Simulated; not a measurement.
# Be8, r2SCAN: a self-consistent calculation at fixed positions

Program: an electronic-structure code (development build), plane waves with its own PAW datasets. The cell is strained, with displaced atoms. It was generated, and needn't be a real material.

## Input

Lengths are in Å, energies in eV and positions fractional. Keys for the starting density, mixing and convergence are left out.

```yaml
crystal:
  lattice:
    - [3.302549, 1.900097, 0.045753]
    - [-2.188589, 3.777485, -0.070895]
    - [0.063664, -0.027427, 3.492774]
  atoms:
    - { symbol: Be, position: [0.145384, 0.272131, 0.785408] }
    - { symbol: Be, position: [0.164651, 0.758856, 0.763786] }
    - { symbol: Be, position: [0.660024, 0.001504, 0.740096] }
    - { symbol: Be, position: [0.635447, 0.514228, 0.755907] }
    - { symbol: Be, position: [0.318445, 0.508724, 0.206544] }
    - { symbol: Be, position: [0.320172, 0.983099, 0.241487] }
    - { symbol: Be, position: [0.844784, 0.25719, 0.238845] }
    - { symbol: Be, position: [0.821396, 0.737614, 0.252672] }
kpoints:
  mp_grid: { grid: [5, 4, 5], shift: [0.0, 0.5, 0.0] }
magnetization:
  spin_polarized: false
scf:
  occupations: { method: fermi_dirac, width: 0.0316 }
  lower_state_search: "off"
hamiltonian:
  pseudopotentials: { kind: paw }
  xc: r2scan
basis:
  ecutwfc: 500
```

## Result

- Free energy: -745.7180 eV per cell, -93.2148 eV per atom (its zero depends on the PAW datasets)
- Energy extrapolated to zero smearing: -745.7169 eV per cell
- Valence electrons: 16
- k-points at the start of the run: 50
- Spin: not polarised

Electrons near each atom are the smooth valence density's integral over a sphere (radii in Å: Be 1.31). The spheres may overlap, only waves up to 11 Å⁻¹ are summed, and the values aren't ionic charges.

| Atom | Electrons |
|---|---|
| Be 1 | 2.67 |
| Be 2 | 2.69 |
| Be 3 | 2.56 |
| Be 4 | 2.67 |
| Be 5 | 2.78 |
| Be 6 | 2.58 |
| Be 7 | 2.60 |
| Be 8 | 2.65 |

Long-wave Fourier components of the smooth valence density, as its integral over the cell times exp(-iG·r), in electrons:

| h k l | d, Å | Re | Im |
|---|---|---|---|
| 0 1 0 | 4.364 | -0.28 | 0.30 |
| 1 0 0 | 3.809 | 0.09 | -0.17 |
| 0 0 1 | 3.491 | 0.67 | 0.01 |
| 1 -1 0 | 2.873 | -0.04 | 0.28 |
| 1 1 0 | 2.866 | 0.07 | -0.17 |
| 0 1 -1 | 2.770 | -0.26 | -0.14 |
| 0 1 1 | 2.684 | -0.18 | -0.11 |
| 1 0 1 | 2.605 | 0.04 | -0.43 |
| 1 0 -1 | 2.544 | 0.05 | -0.14 |
| 1 -1 1 | 2.262 | -0.01 | 0.16 |
| 1 1 -1 | 2.219 | 0.12 | -0.04 |
| 1 1 1 | 2.212 | -0.03 | 0.03 |
| 0 2 0 | 2.182 | -0.01 | 0.06 |
| 1 -1 -1 | 2.177 | 0.08 | 0.05 |

This state isn't known to be the ground state.
